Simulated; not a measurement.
# Zr4Se4S4, PBE: a self-consistent calculation at fixed positions

Program: an electronic-structure code (development build), plane waves with its own PAW datasets. The cell is a known structure type with other elements put in, then strained and with its atoms displaced. It was generated, and needn't be a real material.

## Input

Lengths are in Å, energies in eV and positions fractional. Keys for the starting density, mixing and convergence are left out.

```yaml
crystal:
  lattice:
    - [6.541931, -0.003471, 0.056917]
    - [-0.003471, 6.251505, -0.044522]
    - [0.056917, -0.044522, 6.540722]
  atoms:
    - { symbol: Zr, position: [0.290857, 0.308073, 0.298221] }
    - { symbol: Zr, position: [0.20044, 0.700317, 0.80547] }
    - { symbol: Zr, position: [0.82875, 0.187532, 0.667101] }
    - { symbol: Zr, position: [0.694942, 0.794229, 0.199622] }
    - { symbol: Se, position: [0.92684, 0.923288, 0.924739] }
    - { symbol: Se, position: [0.564168, 0.079693, 0.42557] }
    - { symbol: Se, position: [0.446051, 0.582386, 0.077577] }
    - { symbol: Se, position: [0.083166, 0.407064, 0.571848] }
    - { symbol: S, position: [0.550106, 0.57413, 0.583013] }
    - { symbol: S, position: [0.9217, 0.419714, 0.075322] }
    - { symbol: S, position: [0.09086, 0.943227, 0.414413] }
    - { symbol: S, position: [0.437075, 0.050397, 0.939457] }
kpoints:
  mp_grid: { grid: [3, 3, 3], shift: [0.5, 0.5, 0.0] }
magnetization:
  spin_polarized: false
scf:
  occupations: { method: fermi_dirac }
  lower_state_search: "off"
hamiltonian:
  pseudopotentials: { kind: paw }
  xc: pbe
basis:
  ecutwfc: 420
```

## Result

- Free energy: -42228.3337 eV per cell, -3519.0278 eV per atom (its zero depends on the PAW datasets)
- Energy extrapolated to zero smearing: -42228.3318 eV per cell
- Valence electrons: 136
- k-points at the start of the run: 14
- Spin: not polarised

Electrons near each atom are the smooth valence density's integral over a sphere (radii in Å: Zr 1.40, Se 1.40, S 1.32). The spheres may overlap, only waves up to 11 Å⁻¹ are summed, and the values aren't ionic charges.

| Atom | Electrons |
|---|---|
| Zr 1 | 10.22 |
| Zr 2 | 10.08 |
| Zr 3 | 10.27 |
| Zr 4 | 10.27 |
| Se 5 | 15.46 |
| Se 6 | 15.45 |
| Se 7 | 15.56 |
| Se 8 | 15.72 |
| S 9 | 5.20 |
| S 10 | 5.19 |
| S 11 | 5.24 |
| S 12 | 5.20 |

Long-wave Fourier components of the smooth valence density, as its integral over the cell times exp(-iG·r), in electrons:

| h k l | d, Å | Re | Im |
|---|---|---|---|
| 1 0 0 | 6.541 | -0.41 | -1.62 |
| 0 0 1 | 6.540 | -1.21 | -1.89 |
| 0 1 0 | 6.251 | 1.43 | -0.51 |
| 1 0 1 | 4.665 | -0.13 | 28.0 |
| 1 0 -1 | 4.585 | -2.18 | -23.3 |
| 0 1 -1 | 4.550 | -0.06 | 28.1 |
| 1 -1 0 | 4.521 | 3.59 | 27.2 |
| 1 1 0 | 4.517 | -0.03 | 18.5 |
| 0 1 1 | 4.488 | -1.32 | 30.0 |
| 1 -1 1 | 3.758 | 21.1 | -19.8 |
| 1 1 1 | 3.720 | 21.6 | 18.2 |
| 1 1 -1 | 3.713 | 23.7 | -19.6 |
| 1 -1 -1 | 3.681 | 24.6 | 13.9 |
| 2 0 0 | 3.271 | 18.1 | -1.08 |

This state isn't known to be the ground state.
